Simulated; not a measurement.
# Br4Rb2I2Pd, PBE with spin-orbit coupling: a self-consistent calculation at fixed positions

Program: an electronic-structure code (development build), plane waves with its own PAW datasets. The cell matches entry 1535202 of the Crystallography Open Database, at 1.009 times its volume per atom.

## Input

Lengths are in Å, energies in eV and positions fractional. Keys for the starting density, mixing and convergence are left out.

```yaml
crystal:
  lattice:
    - [-4.217633, 4.217633, 4.525057]
    - [4.217633, -4.217633, 4.525057]
    - [4.217633, 4.217633, -4.525057]
  atoms:
    - { symbol: Br, position: [0.2043, 0.2043, 0.4086] }
    - { symbol: Br, position: [0.2043, 0.7957, 0.0] }
    - { symbol: Br, position: [0.7957, 0.7957, 0.5914] }
    - { symbol: Br, position: [0.7957, 0.2043, 0.0] }
    - { symbol: Rb, position: [0.25, 0.75, 0.5] }
    - { symbol: Rb, position: [0.75, 0.25, 0.5] }
    - { symbol: I, position: [0.3473, 0.3473, 0.0] }
    - { symbol: I, position: [0.6527, 0.6527, 0.0] }
    - { symbol: Pd, position: [0.0, 0.0, 0.0] }
kpoints:
  mp_grid: { grid: [3, 3, 3], shift: [0.0, 0.0, 0.0] }
magnetization:
  noncollinear: true
  spin_orbit: true
scf:
  occupations: { method: gaussian, width: 0.0623 }
hamiltonian:
  pseudopotentials: { kind: paw_fr }
  xc: pbe
total_charge: 1
basis:
  ecutwfc: 420
```

## Result

- Free energy: -39688.7548 eV per cell, -4409.8616 eV per atom (its zero depends on the PAW datasets)
- Energy extrapolated to zero smearing: -39688.7430 eV per cell
- Valence electrons: 97
- k-points at the start of the run: 6
- Spin: spinor wavefunctions, with every site's spin moment under 0.01 μB

Electrons near each atom are the smooth valence density's integral over a sphere (radii in Å: Br 1.40, Rb 1.40, I 1.40, Pd 1.40). The spheres may overlap, only waves up to 11 Å⁻¹ are summed, and the values aren't ionic charges.

| Atom | Electrons |
|---|---|
| Br 1 | 6.04 |
| Br 2 | 6.04 |
| Br 3 | 6.04 |
| Br 4 | 6.04 |
| Rb 5 | 7.42 |
| Rb 6 | 7.42 |
| I 7 | 14.92 |
| I 8 | 14.92 |
| Pd 9 | 17.30 |

Long-wave Fourier components of the smooth valence density, as its integral over the cell times exp(-iG·r), in electrons:

| h k l | d, Å | Re | Im |
|---|---|---|---|
| 0 1 0 | 6.171 | 5.61 | 0.00 |
| 0 1 -1 | 6.171 | 5.61 | 0.00 |
| 1 0 0 | 6.171 | 5.61 | 0.00 |
| 1 0 -1 | 6.171 | 5.61 | 0.00 |
| 1 -1 0 | 5.965 | 32.6 | 0.00 |
| 0 0 1 | 5.965 | 32.6 | 0.00 |
| 1 1 -1 | 4.525 | 12.4 | 0.00 |
| 1 -1 1 | 4.218 | 35.8 | 0.00 |
| 1 -1 -1 | 4.218 | 35.8 | 0.00 |
| 0 2 -1 | 3.605 | 16.5 | 0.00 |
| 1 1 0 | 3.605 | 16.5 | 0.00 |
| 1 1 -2 | 3.605 | 16.5 | 0.00 |
| 2 0 -1 | 3.605 | 16.5 | 0.00 |
| 0 1 1 | 3.482 | -3.65 | 0.00 |

This state isn't known to be the ground state.
